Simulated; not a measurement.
# Nd2NO3V, PBE: a self-consistent calculation at fixed positions

Program: an electronic-structure code (development build), plane waves with its own PAW datasets. The cell is a known structure type with other elements put in, then strained and with its atoms displaced. It was generated, and needn't be a real material.

## Input

Lengths are in Å, energies in eV and positions fractional. Keys for the starting density, mixing and convergence are left out.

```yaml
crystal:
  lattice:
    - [0.048128, 3.537316, -0.034592]
    - [3.607278, 0.048128, 0.051938]
    - [1.739868, 1.851221, -6.339811]
  atoms:
    - { symbol: Nd, position: [0.646957, 0.648032, 0.69725] }
    - { symbol: "N", position: [0.163798, 0.160018, 0.656895] }
    - { symbol: O, position: [0.518234, 0.021867, 0.96977] }
    - { symbol: O, position: [0.000274, 0.515238, 0.982238] }
    - { symbol: V, position: [0.997568, 0.993098, 0.002903] }
    - { symbol: O, position: [0.825445, 0.834136, 0.329383] }
    - { symbol: Nd, position: [0.363427, 0.35935, 0.267491] }
kpoints:
  mp_grid: { grid: [5, 5, 3], shift: [0.0, 0.5, 0.5] }
magnetization:
  spin_polarized: false
scf:
  occupations: { method: fermi_dirac }
  lower_state_search: "off"
hamiltonian:
  pseudopotentials: { kind: paw }
  xc: pbe
basis:
  ecutwfc: 420
```

## Result

- Free energy: -19666.3942 eV per cell, -2809.4849 eV per atom (its zero depends on the PAW datasets)
- Energy extrapolated to zero smearing: -19665.9319 eV per cell
- Valence electrons: 64
- k-points at the start of the run: 38
- Spin: not polarised

Electrons near each atom are the smooth valence density's integral over a sphere (radii in Å: Nd 1.40, N 1.02, O 0.95, V 1.40). The spheres may overlap, only waves up to 11 Å⁻¹ are summed, and the values aren't ionic charges.

| Atom | Electrons |
|---|---|
| Nd 1 | 11.68 |
| N 2 | 4.79 |
| O 3 | 5.92 |
| O 4 | 5.90 |
| V 5 | 14.52 |
| O 6 | 5.68 |
| Nd 7 | 11.70 |

Long-wave Fourier components of the smooth valence density, as its integral over the cell times exp(-iG·r), in electrons:

| h k l | d, Å | Re | Im |
|---|---|---|---|
| 0 0 1 | 6.346 | 12.3 | -0.09 |
| 0 1 0 | 3.494 | 4.06 | 1.30 |
| 0 1 1 | 3.442 | 3.42 | -1.04 |
| 1 0 1 | 3.424 | 3.94 | -1.09 |
| 1 0 0 | 3.389 | 3.67 | 1.96 |
| 0 0 2 | 3.173 | 1.09 | 0.05 |
| 0 1 -1 | 2.784 | 10.9 | -1.25 |
| 1 0 2 | 2.740 | 10.7 | 0.76 |
| 0 1 2 | 2.706 | 10.3 | 1.84 |
| 1 0 -1 | 2.687 | 10.5 | -0.39 |
| 1 1 1 | 2.560 | 16.8 | 1.71 |
| 1 -1 0 | 2.491 | 16.1 | -0.61 |
| 1 1 0 | 2.379 | -5.75 | 2.58 |
| 1 1 2 | 2.369 | -5.74 | -2.47 |

This state isn't known to be the ground state.
